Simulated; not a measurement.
# Te8Os4, r2SCAN: a self-consistent calculation at fixed positions

Program: an electronic-structure code (development build), plane waves with its own PAW datasets. The cell is strained, with displaced atoms. It was generated, and needn't be a real material.

## Input

Lengths are in Å, energies in eV and positions fractional. Keys for the starting density, mixing and convergence are left out.

```yaml
crystal:
  lattice:
    - [6.49622, 0.013296, -0.001551]
    - [0.013296, 6.512505, 0.034269]
    - [-0.001551, 0.034269, 6.436815]
  atoms:
    - { symbol: Te, position: [0.370508, 0.365195, 0.354543] }
    - { symbol: Te, position: [0.131856, 0.608947, 0.863896] }
    - { symbol: Te, position: [0.879932, 0.131834, 0.625013] }
    - { symbol: Te, position: [0.629158, 0.874124, 0.118456] }
    - { symbol: Te, position: [0.62175, 0.632543, 0.622853] }
    - { symbol: Te, position: [0.871481, 0.374775, 0.133071] }
    - { symbol: Te, position: [0.128351, 0.873274, 0.37593] }
    - { symbol: Te, position: [0.381131, 0.124238, 0.871374] }
    - { symbol: Os, position: [0.014198, 0.988685, 0.99834] }
    - { symbol: Os, position: [0.498595, 0.993755, 0.511511] }
    - { symbol: Os, position: [0.508686, 0.508727, 0.99723] }
    - { symbol: Os, position: [0.012169, 0.500478, 0.519112] }
kpoints:
  mp_grid: { grid: [3, 3, 3], shift: [0.0, 0.5, 0.5] }
magnetization:
  spin_polarized: false
scf:
  occupations: { method: gaussian, width: 0.0137 }
  lower_state_search: "off"
hamiltonian:
  pseudopotentials: { kind: paw }
  xc: r2scan
basis:
  ecutwfc: 500
```

## Result

- Free energy: -101549.8938 eV per cell, -8462.4912 eV per atom (its zero depends on the PAW datasets)
- Energy extrapolated to zero smearing: -101549.8938 eV per cell
- Valence electrons: 192
- k-points at the start of the run: 14
- Spin: not polarised

Electrons near each atom are the smooth valence density's integral over a sphere (radii in Å: Te 1.40, Os 1.40). The spheres may overlap, only waves up to 11 Å⁻¹ are summed, and the values aren't ionic charges.

| Atom | Electrons |
|---|---|
| Te 1 | 14.18 |
| Te 2 | 14.28 |
| Te 3 | 14.20 |
| Te 4 | 14.20 |
| Te 5 | 14.22 |
| Te 6 | 14.17 |
| Te 7 | 14.21 |
| Te 8 | 14.23 |
| Os 9 | 14.88 |
| Os 10 | 14.97 |
| Os 11 | 15.00 |
| Os 12 | 15.02 |

Long-wave Fourier components of the smooth valence density, as its integral over the cell times exp(-iG·r), in electrons:

| h k l | d, Å | Re | Im |
|---|---|---|---|
| 0 1 0 | 6.512 | -0.40 | 1.01 |
| 1 0 0 | 6.496 | -0.66 | -2.24 |
| 0 0 1 | 6.436 | 0.24 | 2.68 |
| 1 1 0 | 4.609 | -1.89 | -1.66 |
| 0 1 1 | 4.602 | -2.10 | -0.41 |
| 1 -1 0 | 4.590 | -0.71 | 1.25 |
| 1 0 -1 | 4.573 | -2.52 | 0.62 |
| 1 0 1 | 4.571 | -1.68 | 1.69 |
| 0 1 -1 | 4.554 | 0.45 | 0.49 |
| 1 1 1 | 3.760 | 13.6 | -2.10 |
| 1 -1 -1 | 3.751 | 17.4 | 1.55 |
| 1 1 -1 | 3.735 | 13.0 | 2.72 |
| 1 -1 1 | 3.723 | 12.6 | -5.14 |
| 0 2 0 | 3.256 | 38.2 | 1.28 |

This state isn't known to be the ground state.
